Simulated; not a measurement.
# Y4Rh12B4, a composed functional: a self-consistent calculation at fixed positions

Program: an electronic-structure code (development build), plane waves with its own PAW datasets. The cell is strained, with displaced atoms. It was generated, and needn't be a real material.

## Input

Lengths are in Å, energies in eV and positions fractional. Keys for the starting density, mixing and convergence are left out.

```yaml
crystal:
  lattice:
    - [8.138963, -0.076289, -0.210759]
    - [-0.076289, 8.537855, -0.058051]
    - [-0.105379, -0.029025, 4.113721]
  atoms:
    - { symbol: "Y", position: [0.998458, 0.979782, 0.953588] }
    - { symbol: "Y", position: [0.004508, 0.502454, 0.035862] }
    - { symbol: "Y", position: [0.489836, 0.019859, 0.995685] }
    - { symbol: "Y", position: [0.492716, 0.502071, 0.970133] }
    - { symbol: Rh, position: [0.003104, 0.253005, 0.481866] }
    - { symbol: Rh, position: [0.994915, 0.740606, 0.492633] }
    - { symbol: Rh, position: [0.504447, 0.26615, 0.505955] }
    - { symbol: Rh, position: [0.485035, 0.730212, 0.473058] }
    - { symbol: Rh, position: [0.276422, 0.00256, 0.459221] }
    - { symbol: Rh, position: [0.26178, 0.491191, 0.488978] }
    - { symbol: Rh, position: [0.774347, 0.01406, 0.506257] }
    - { symbol: Rh, position: [0.746709, 0.496728, 0.498497] }
    - { symbol: Rh, position: [0.262093, 0.24622, 0.994208] }
    - { symbol: Rh, position: [0.279448, 0.750715, 0.041222] }
    - { symbol: Rh, position: [0.734037, 0.239139, 0.029067] }
    - { symbol: Rh, position: [0.742946, 0.745111, 0.00773] }
    - { symbol: B, position: [0.244574, 0.247935, 0.482351] }
    - { symbol: B, position: [0.262314, 0.753739, 0.501403] }
    - { symbol: B, position: [0.750232, 0.27001, 0.523304] }
    - { symbol: B, position: [0.7398, 0.76552, 0.472673] }
kpoints:
  mp_grid: { grid: [3, 2, 5], shift: [0.0, 0.5, 0.5] }
magnetization:
  spin_polarized: false
scf:
  occupations: { method: fermi_dirac }
  lower_state_search: "off"
hamiltonian:
  pseudopotentials: { kind: paw }
  xc: { exchange: slater, correlation: lda }
basis:
  ecutwfc: 420
```

## Result

- Free energy: -90937.3403 eV per cell, -4546.8670 eV per atom (its zero depends on the PAW datasets)
- Energy extrapolated to zero smearing: -90937.1258 eV per cell
- Valence electrons: 260
- k-points at the start of the run: 15
- Spin: not polarised

Electrons near each atom are the smooth valence density's integral over a sphere (radii in Å: Y 1.40, Rh 1.40, B 1.15). The spheres may overlap, only waves up to 11 Å⁻¹ are summed, and the values aren't ionic charges.

| Atom | Electrons |
|---|---|
| Y 1 | 9.07 |
| Y 2 | 9.03 |
| Y 3 | 9.17 |
| Y 4 | 9.23 |
| Rh 5 | 16.57 |
| Rh 6 | 16.48 |
| Rh 7 | 16.68 |
| Rh 8 | 16.89 |
| Rh 9 | 16.55 |
| Rh 10 | 16.56 |
| Rh 11 | 16.48 |
| Rh 12 | 16.54 |
| Rh 13 | 16.60 |
| Rh 14 | 16.75 |
| Rh 15 | 16.57 |
| Rh 16 | 16.55 |
| B 17 | 3.59 |
| B 18 | 3.76 |
| B 19 | 3.66 |
| B 20 | 3.41 |

Long-wave Fourier components of the smooth valence density, as its integral over the cell times exp(-iG·r), in electrons:

| h k l | d, Å | Re | Im |
|---|---|---|---|
| 0 1 0 | 8.536 | -3.97 | -2.62 |
| 1 0 0 | 8.130 | -8.35 | -1.79 |
| 1 -1 0 | 5.943 | 2.09 | -0.82 |
| 1 1 0 | 5.832 | 4.50 | 1.18 |
| 0 2 0 | 4.268 | -32.0 | -5.03 |
| 0 0 1 | 4.109 | -32.3 | -11.9 |
| 2 0 0 | 4.065 | -29.2 | 15.9 |
| 1 -2 0 | 3.809 | -0.19 | -2.89 |
| 1 2 0 | 3.750 | 6.62 | 2.43 |
| 1 0 -1 | 3.746 | 0.51 | -0.36 |
| 0 1 -1 | 3.724 | 1.04 | 1.70 |
| 2 -1 0 | 3.697 | 4.32 | 4.27 |
| 0 1 1 | 3.682 | 8.62 | 3.00 |
| 2 1 0 | 3.643 | -11.4 | 9.42 |

This state isn't known to be the ground state.
